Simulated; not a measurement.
# HgAg2I3, BLYP: a self-consistent calculation at fixed positions

Program: an electronic-structure code (development build), plane waves with its own PAW datasets. The cell is a crystal's, with a point defect. It was generated, and needn't be a real material.

## Input

Lengths are in Å, energies in eV and positions fractional. Keys for the starting density, mixing and convergence are left out.

```yaml
crystal:
  lattice:
    - [0.129796, 6.351401, -0.017351]
    - [6.470047, 0.129796, -0.001613]
    - [3.301534, 3.257948, -6.3652]
  atoms:
    - { symbol: Hg, position: [0.007394, 0.01436, 0.997827] }
    - { symbol: Ag, position: [0.495591, 0.498022, 0.009105] }
    - { symbol: I, position: [0.359732, 0.394635, 0.737378] }
    - { symbol: I, position: [0.614653, 0.119938, 0.247515] }
    - { symbol: I, position: [0.127286, 0.649158, 0.252011] }
    - { symbol: Ag, position: [0.753078, 0.235536, 0.504328] }
kpoints:
  mp_grid: { grid: [3, 3, 3], shift: [0.5, 0.5, 0.5] }
magnetization:
  spin_polarized: false
scf:
  occupations: { method: gaussian, width: 0.0156 }
  lower_state_search: "off"
hamiltonian:
  pseudopotentials: { kind: paw }
  xc: blyp
total_charge: 1
basis:
  ecutwfc: 420
```

## Result

- Free energy: -51650.2787 eV per cell, -8608.3798 eV per atom (its zero depends on the PAW datasets)
- Energy extrapolated to zero smearing: -51650.2787 eV per cell
- Valence electrons: 108
- k-points at the start of the run: 14
- Spin: not polarised

Electrons near each atom are the smooth valence density's integral over a sphere (radii in Å: Hg 1.40, Ag 1.40, I 1.40). The spheres may overlap, only waves up to 11 Å⁻¹ are summed, and the values aren't ionic charges.

| Atom | Electrons |
|---|---|
| Hg 1 | 18.52 |
| Ag 2 | 17.91 |
| I 3 | 15.03 |
| I 4 | 15.06 |
| I 5 | 15.05 |
| Ag 6 | 17.83 |

Long-wave Fourier components of the smooth valence density, as its integral over the cell times exp(-iG·r), in electrons:

| h k l | d, Å | Re | Im |
|---|---|---|---|
| 0 0 1 | 6.356 | 16.5 | -15.3 |
| 0 1 1 | 5.764 | 11.2 | 3.11 |
| 0 1 0 | 5.763 | -7.55 | -25.6 |
| 1 0 1 | 5.691 | 10.4 | -23.9 |
| 1 0 0 | 5.667 | -9.17 | 3.41 |
| 1 1 1 | 4.624 | 28.9 | -4.52 |
| 1 -1 0 | 4.441 | 2.45 | 3.15 |
| 1 1 2 | 3.747 | 44.1 | -37.6 |
| 1 1 0 | 3.732 | 44.3 | 35.0 |
| 1 -1 1 | 3.646 | 37.2 | 32.7 |
| 1 -1 -1 | 3.634 | 46.1 | -34.4 |
| 0 1 2 | 3.545 | 6.37 | -6.84 |
| 0 1 -1 | 3.543 | -9.23 | 22.3 |
| 1 0 2 | 3.533 | 7.94 | 25.8 |

This state isn't known to be the ground state.
